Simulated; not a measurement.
# SnNi2Hf, revPBE: a self-consistent calculation at fixed positions

Program: an electronic-structure code (development build), plane waves with its own PAW datasets. The cell is a known structure type with other elements put in, at an estimated volume. It was generated, and needn't be a real material.

## Input

Lengths are in Å, energies in eV and positions fractional. Keys for the starting density, mixing and convergence are left out.

```yaml
crystal:
  lattice:
    - [0.0, 3.199255, 3.199255]
    - [3.199255, 0.0, 3.199255]
    - [3.199255, 3.199255, 0.0]
  atoms:
    - { symbol: Sn, position: [0.0, 0.0, 0.0] }
    - { symbol: Ni, position: [0.25, 0.25, 0.25] }
    - { symbol: Ni, position: [0.75, 0.75, 0.75] }
    - { symbol: Hf, position: [0.5, 0.5, 0.5] }
kpoints:
  mp_grid: { grid: [5, 5, 5], shift: [0.0, 0.0, 0.0] }
magnetization:
  spin_polarized: false
scf:
  occupations: { method: fermi_dirac }
  lower_state_search: "off"
hamiltonian:
  pseudopotentials: { kind: paw }
  xc: revpbe
basis:
  ecutwfc: 420
```

## Result

- Free energy: -33448.9563 eV per cell, -8362.2391 eV per atom (its zero depends on the PAW datasets)
- Energy extrapolated to zero smearing: -33448.9290 eV per cell
- Valence electrons: 76
- k-points at the start of the run: 10
- Spin: not polarised

Electrons near each atom are the smooth valence density's integral over a sphere (radii in Å: Sn 1.40, Ni 1.38, Hf 1.40). The spheres may overlap, only waves up to 11 Å⁻¹ are summed, and the values aren't ionic charges.

| Atom | Electrons |
|---|---|
| Sn 1 | 12.37 |
| Ni 2 | 17.68 |
| Ni 3 | 17.68 |
| Hf 4 | 23.94 |

Long-wave Fourier components of the smooth valence density, as its integral over the cell times exp(-iG·r), in electrons:

| h k l | d, Å | Re | Im |
|---|---|---|---|
| 0 0 1 | 3.694 | -10.0 | 0.00 |
| 0 1 0 | 3.694 | -10.0 | 0.00 |
| 1 0 0 | 3.694 | -10.0 | 0.00 |
| 1 1 1 | 3.694 | -10.0 | 0.00 |
| 0 1 1 | 3.199 | -1.47 | 0.00 |
| 1 0 1 | 3.199 | -1.47 | 0.00 |
| 1 1 0 | 3.199 | -1.47 | 0.00 |
| 1 2 1 | 2.262 | 42.9 | 0.00 |
| 2 1 1 | 2.262 | 42.9 | 0.00 |
| 0 1 -1 | 2.262 | 42.9 | 0.00 |
| 1 0 -1 | 2.262 | 42.9 | 0.00 |
| 1 1 2 | 2.262 | 42.9 | 0.00 |
| 1 -1 0 | 2.262 | 42.9 | 0.00 |
| 0 1 2 | 1.929 | -6.65 | 0.00 |

This state isn't known to be the ground state.
